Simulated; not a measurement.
# S4ZnIn2, Hartree-Fock: a self-consistent calculation at fixed positions

Program: an electronic-structure code (development build), plane waves with its own PAW datasets. The cell matches entry 8103710 of the Crystallography Open Database, at 0.998 times its volume per atom.

## Input

Lengths are in Å, energies in eV and positions fractional. Keys for the starting density, mixing and convergence are left out.

```yaml
crystal:
  lattice:
    - [3.848004, 0.0, 0.0]
    - [-1.924002, 3.332471, 0.0]
    - [-1.924002, 1.110824, 12.346925]
  atoms:
    - { symbol: S, position: [0.459, 0.541, 0.377] }
    - { symbol: S, position: [0.294, 0.706, 0.882] }
    - { symbol: S, position: [0.872, 0.128, 0.616] }
    - { symbol: S, position: [0.04, 0.96, 0.12] }
    - { symbol: Zn, position: [0.396, 0.604, 0.188] }
    - { symbol: In, position: [0.166, 0.834, 0.498] }
    - { symbol: In, position: [0.937, 0.063, 0.811] }
kpoints:
  mp_grid: { grid: [3, 3, 1], shift: [0, 0, 0] }
magnetization:
  spin_polarized: false
scf:
  occupations: { method: fermi_dirac }
hamiltonian:
  pseudopotentials: { kind: paw }
  xc: hf
total_charge: 2
basis:
  ecutwfc: 420
```

## Result

The hybrid ran on the mesh above. Its free energy and density were then corrected to a 5×5×2 mesh, by adding the change that a PBE run showed between the two meshes.

- Free energy: -17927.4702 eV per cell, -2561.0672 eV per atom (its zero depends on the PAW datasets)
- Valence electrons: 60
- k-points at the start of the run: 4
- Spin: not polarised

Electrons near each atom are the smooth valence density's integral over a sphere (radii in Å: S 1.32, Zn 1.40, In 1.40). The spheres may overlap, only waves up to 11 Å⁻¹ are summed, and the values aren't ionic charges.

| Atom | Electrons |
|---|---|
| S 1 | 5.24 |
| S 2 | 5.45 |
| S 3 | 5.36 |
| S 4 | 4.83 |
| Zn 5 | 11.16 |
| In 6 | 11.04 |
| In 7 | 11.47 |

Long-wave Fourier components of the smooth valence density, as its integral over the cell times exp(-iG·r), in electrons:

| h k l | d, Å | Re | Im |
|---|---|---|---|
| 0 0 1 | 12.347 | -3.48 | 0.47 |
| 0 0 2 | 6.173 | -3.13 | 0.63 |
| 0 0 3 | 4.116 | -26.2 | 0.27 |
| 0 1 0 | 3.319 | 5.47 | 11.5 |
| 1 -1 -1 | 3.319 | 5.48 | 11.5 |
| 1 0 0 | 3.319 | 5.47 | -11.5 |
| 1 -1 0 | 3.280 | 6.10 | 12.1 |
| 0 1 1 | 3.280 | 6.12 | 12.1 |
| 1 0 -1 | 3.280 | 6.12 | -12.1 |
| 0 1 -1 | 3.136 | -10.3 | -16.3 |
| 1 -1 -2 | 3.136 | -10.3 | -16.3 |
| 1 0 1 | 3.136 | -10.3 | 16.3 |
| 0 0 4 | 3.087 | -3.33 | 0.85 |
| 0 1 2 | 3.039 | 4.60 | 7.22 |

This state isn't known to be the ground state.
